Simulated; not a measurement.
# Sb2Te4Cs, r2SCAN: a self-consistent calculation at fixed positions

Program: an electronic-structure code (development build), plane waves with its own PAW datasets. The cell is a known structure type with other elements put in, at an estimated volume. It was generated, and needn't be a real material.

## Input

Lengths are in Å, energies in eV and positions fractional. Keys for the starting density, mixing and convergence are left out.

```yaml
crystal:
  lattice:
    - [4.420411, 0.0, 0.0]
    - [-2.210205, 3.828189, 0.0]
    - [-2.210205, 1.276063, 14.256081]
  atoms:
    - { symbol: Sb, position: [0.432, 0.568, 0.296] }
    - { symbol: Sb, position: [0.568, 0.432, 0.704] }
    - { symbol: Te, position: [0.146, 0.854, 0.438] }
    - { symbol: Te, position: [0.854, 0.146, 0.562] }
    - { symbol: Cs, position: [0.0, 0.0, 0.0] }
    - { symbol: Te, position: [0.284, 0.716, 0.852] }
    - { symbol: Te, position: [0.716, 0.284, 0.148] }
kpoints:
  mp_grid: { grid: [5, 5, 2], shift: [0.5, 0.5, 0.5] }
magnetization:
  spin_polarized: false
scf:
  occupations: { method: fermi_dirac, width: 0.0115 }
  lower_state_search: "off"
hamiltonian:
  pseudopotentials: { kind: paw }
  xc: r2scan
basis:
  ecutwfc: 500
```

## Result

- Free energy: -46663.3953 eV per cell, -6666.1993 eV per atom (its zero depends on the PAW datasets)
- Energy extrapolated to zero smearing: -46663.3927 eV per cell
- Valence electrons: 103
- k-points at the start of the run: 15
- Spin: not polarised

Electrons near each atom are the smooth valence density's integral over a sphere (radii in Å: Sb 1.40, Te 1.40, Cs 1.40). The spheres may overlap, only waves up to 11 Å⁻¹ are summed, and the values aren't ionic charges.

| Atom | Electrons |
|---|---|
| Sb 1 | 12.76 |
| Sb 2 | 12.76 |
| Te 3 | 13.99 |
| Te 4 | 13.99 |
| Cs 5 | 6.78 |
| Te 6 | 14.10 |
| Te 7 | 14.10 |

Long-wave Fourier components of the smooth valence density, as its integral over the cell times exp(-iG·r), in electrons:

| h k l | d, Å | Re | Im |
|---|---|---|---|
| 0 0 1 | 14.256 | -9.95 | 0.00 |
| 0 0 2 | 7.128 | -3.05 | 0.00 |
| 0 0 3 | 4.752 | -10.3 | 0.00 |
| 1 -1 -1 | 3.813 | -5.70 | 0.00 |
| 1 0 0 | 3.813 | -5.70 | 0.00 |
| 0 1 0 | 3.813 | -5.70 | 0.00 |
| 0 1 1 | 3.768 | -8.19 | 0.00 |
| 1 0 -1 | 3.768 | -8.19 | 0.00 |
| 1 -1 0 | 3.768 | -8.20 | 0.00 |
| 1 0 1 | 3.604 | -3.07 | 0.00 |
| 1 -1 -2 | 3.604 | -3.07 | 0.00 |
| 0 1 -1 | 3.604 | -3.07 | 0.00 |
| 0 0 4 | 3.564 | -5.92 | 0.00 |
| 0 1 2 | 3.494 | -6.85 | 0.00 |

This state isn't known to be the ground state.
